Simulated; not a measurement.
# RbHgN3O6, r2SCAN: a self-consistent calculation at fixed positions

Program: an electronic-structure code (development build), plane waves with its own PAW datasets. The cell is a slab in vacuum. It was generated, and needn't be a real material.

## Input

Lengths are in Å, energies in eV and positions fractional. Keys for the starting density, mixing and convergence are left out.

```yaml
crystal:
  lattice:
    - [7.846127, 0.0, 0.0]
    - [0.018567, 5.644722, 0.0]
    - [0.0, 0.0, 11.404924]
  atoms:
    - { symbol: Rb, position: [0.192275, 0.996719, 0.130294] }
    - { symbol: Hg, position: [0.68165, 0.503105, 0.135434] }
    - { symbol: "N", position: [0.937058, 0.498908, 0.299905] }
    - { symbol: "N", position: [0.430404, 0.510565, 0.308269] }
    - { symbol: "N", position: [0.678406, 0.003104, 0.132953] }
    - { symbol: O, position: [0.310352, 0.502355, 0.047704] }
    - { symbol: O, position: [0.064301, 0.501465, 0.212384] }
    - { symbol: O, position: [0.447312, 0.239405, 0.301318] }
    - { symbol: O, position: [0.432707, 0.752892, 0.299851] }
    - { symbol: O, position: [0.56545, 0.010793, 0.043291] }
    - { symbol: O, position: [0.814505, 0.997567, 0.220283] }
kpoints:
  mp_grid: { grid: [3, 3, 1], shift: [0.0, 0.5, 0.0] }
magnetization:
  spin_polarized: false
scf:
  occupations: { method: gaussian, width: 0.0925 }
  lower_state_search: "off"
hamiltonian:
  pseudopotentials: { kind: paw }
  xc: r2scan
basis:
  ecutwfc: 500
```

## Result

- Free energy: -21643.5986 eV per cell, -1967.5999 eV per atom (its zero depends on the PAW datasets)
- Energy extrapolated to zero smearing: -21643.5529 eV per cell
- Valence electrons: 80
- k-points at the start of the run: 5
- Spin: not polarised

Electrons near each atom are the smooth valence density's integral over a sphere (radii in Å: Rb 1.40, Hg 1.40, N 1.02, O 0.95). The spheres may overlap, only waves up to 11 Å⁻¹ are summed, and the values aren't ionic charges.

| Atom | Electrons |
|---|---|
| Rb 1 | 7.44 |
| Hg 2 | 18.42 |
| N 3 | 4.56 |
| N 4 | 4.83 |
| N 5 | 5.02 |
| O 6 | 5.25 |
| O 7 | 5.54 |
| O 8 | 5.36 |
| O 9 | 5.56 |
| O 10 | 5.58 |
| O 11 | 5.44 |

Long-wave Fourier components of the smooth valence density, as the integral over the cell of the density times exp(-iG·r), in electrons:

| h k l | d, Å | Re | Im |
|---|---|---|---|
| 0 0 1 | 11.405 | 28.5 | -59.1 |
| 1 0 0 | 7.846 | -17.5 | 9.07 |
| 1 0 1 | 6.464 | 1.67 | 17.1 |
| 1 0 -1 | 6.464 | -14.6 | -2.13 |
| 0 0 2 | 5.702 | -19.3 | -26.9 |
| 0 1 0 | 5.645 | -14.6 | 0.43 |
| 0 1 1 | 5.059 | -1.19 | 12.3 |
| 0 1 -1 | 5.059 | -2.24 | -12.3 |
| 1 0 2 | 4.613 | 10.1 | -3.10 |
| 1 0 -2 | 4.613 | -17.5 | -4.79 |
| 1 1 0 | 4.589 | 1.62 | -2.50 |
| 1 -1 0 | 4.575 | 0.41 | -3.05 |
| 1 1 1 | 4.258 | -2.28 | -4.27 |
| 1 1 -1 | 4.258 | 4.78 | -0.91 |

This state isn't known to be the ground state.
